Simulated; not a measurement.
# DyW2, PBE: a self-consistent calculation at fixed positions

Program: an electronic-structure code (development build), plane waves with its own PAW datasets. The cell is a known structure type with other elements put in, at an estimated volume. It was generated, and needn't be a real material.

## Input

Lengths are in Å, energies in eV and positions fractional. Keys for the starting density, mixing and convergence are left out.

```yaml
crystal:
  lattice:
    - [3.91057405, 0.0, 0.0]
    - [-1.95528702, 3.38665828, 0.0]
    - [0.0, 0.0, 4.92156761]
  atoms:
    - { symbol: Dy, position: [0.0, 0.0, 0.0] }
    - { symbol: W, position: [0.3333, 0.6667, 0.406] }
    - { symbol: W, position: [0.6667, 0.3333, 0.594] }
kpoints:
  mp_grid: { grid: [5, 5, 4], shift: [0.0, 0.0, 0.5] }
magnetization:
  spin_polarized: true
scf:
  occupations: { method: fermi_dirac }
hamiltonian:
  pseudopotentials: { kind: paw }
  xc: pbe
basis:
  ecutwfc: 420
```

## Result

- Free energy: -31371.8259 eV per cell, -10457.2753 eV per atom (its zero depends on the PAW datasets)
- Energy extrapolated to zero smearing: -31371.7392 eV per cell
- Valence electrons: 48
- k-points at the start of the run: 30
- Spin: collinear
- Total spin moment of the cell: about 4.8 μB

Electrons near each atom are the smooth valence density's integral over a sphere (radii in Å: Dy 1.40, W 1.40). The spheres may overlap, only waves up to 11 Å⁻¹ are summed, and the values aren't ionic charges. The spin moments are the program's own, from other spheres that don't overlap.

| Atom | Electrons | Spin moment, μB |
|---|---|---|
| Dy 1 | 17.89 | 4.73 |
| W 2 | 12.87 | 0.00 |
| W 3 | 12.87 | 0.00 |

Long-wave Fourier components of the smooth valence density, as its integral over the cell times exp(-iG·r), in electrons:

| h k l | d, Å | Re | Im |
|---|---|---|---|
| 0 0 1 | 4.922 | -1.76 | 0.00 |
| 1 0 0 | 3.387 | 5.24 | 0.00 |
| 0 1 0 | 3.387 | 5.24 | 0.00 |
| 1 -1 0 | 3.387 | 5.23 | 0.00 |
| 1 0 1 | 2.790 | 11.1 | 0.00 |
| 1 0 -1 | 2.790 | 23.9 | 0.00 |
| 0 1 1 | 2.790 | 23.9 | 0.00 |
| 0 1 -1 | 2.790 | 11.1 | 0.00 |
| 1 -1 1 | 2.790 | 23.9 | 0.00 |
| 1 -1 -1 | 2.790 | 11.1 | 0.00 |
| 0 0 2 | 2.461 | 15.1 | 0.00 |
| 0 1 2 | 1.991 | 0.79 | 0.00 |
| 0 1 -2 | 1.991 | 13.3 | 0.00 |
| 1 0 2 | 1.991 | 13.3 | 0.00 |

This state isn't known to be the ground state. An open f shell has many self-consistent states, and a run often ends in a higher one.
